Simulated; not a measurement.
# Te2CrCl2Sr2, a composed functional: a self-consistent calculation at fixed positions

Program: an electronic-structure code (development build), plane waves with its own PAW datasets. The cell is disordered. It was generated, and needn't be a real material.

## Input

Lengths are in Å, energies in eV and positions fractional. Keys for the starting density, mixing and convergence are left out.

```yaml
crystal:
  lattice:
    - [6.244401, -0.568778, -1.589767]
    - [-0.696838, 5.895817, -0.748962]
    - [-0.594632, 0.370384, 5.858617]
  atoms:
    - { symbol: Te, position: [0.20959, 0.74881, 0.743142] }
    - { symbol: Te, position: [0.06109, 0.72718, 0.166883] }
    - { symbol: Cr, position: [0.760678, 0.422184, 0.352502] }
    - { symbol: Cl, position: [0.319232, 0.411384, 0.042481] }
    - { symbol: Cl, position: [0.621691, 0.620332, 0.853531] }
    - { symbol: Sr, position: [0.619598, 0.895212, 0.418295] }
    - { symbol: Sr, position: [0.235383, 0.241663, 0.501788] }
kpoints:
  mp_grid: { grid: [3, 3, 4], shift: [0.5, 0.0, 0.0] }
magnetization:
  spin_polarized: false
scf:
  occupations: { method: fermi_dirac }
  lower_state_search: "off"
hamiltonian:
  pseudopotentials: { kind: paw }
  xc: { exchange: r2scan, correlation: pbesol }
basis:
  ecutwfc: 500
```

## Result

- Free energy: -26692.1277 eV per cell, -3813.1611 eV per atom (its zero depends on the PAW datasets)
- Energy extrapolated to zero smearing: -26692.0675 eV per cell
- Valence electrons: 80
- k-points at the start of the run: 19
- Spin: not polarised

Electrons near each atom are the smooth valence density's integral over a sphere (radii in Å: Te 1.40, Cr 1.40, Cl 1.28, Sr 1.40). The spheres may overlap, only waves up to 11 Å⁻¹ are summed, and the values aren't ionic charges.

| Atom | Electrons |
|---|---|
| Te 1 | 14.14 |
| Te 2 | 14.15 |
| Cr 3 | 12.80 |
| Cl 4 | 6.31 |
| Cl 5 | 6.32 |
| Sr 6 | 8.00 |
| Sr 7 | 8.01 |

Long-wave Fourier components of the smooth valence density, as its integral over the cell times exp(-iG·r), in electrons:

| h k l | d, Å | Re | Im |
|---|---|---|---|
| 1 0 0 | 5.947 | 5.44 | -9.80 |
| 0 1 0 | 5.857 | -15.7 | 19.3 |
| 0 0 1 | 5.495 | -6.21 | -8.51 |
| 1 0 -1 | 5.044 | -11.3 | -0.86 |
| 1 -1 0 | 4.661 | -9.05 | -14.0 |
| 0 1 -1 | 4.267 | 1.47 | 6.09 |
| 1 -1 -1 | 3.941 | 12.2 | -4.01 |
| 1 1 0 | 3.812 | 6.18 | 3.66 |
| 0 1 1 | 3.791 | -12.2 | 15.1 |
| 1 1 -1 | 3.714 | 4.39 | 5.00 |
| 1 0 1 | 3.461 | 17.1 | -13.9 |
| 1 -1 1 | 3.263 | -6.29 | -0.05 |
| 2 0 -1 | 3.130 | 10.5 | 8.06 |
| 2 0 0 | 2.973 | -17.1 | -15.8 |

This state isn't known to be the ground state.
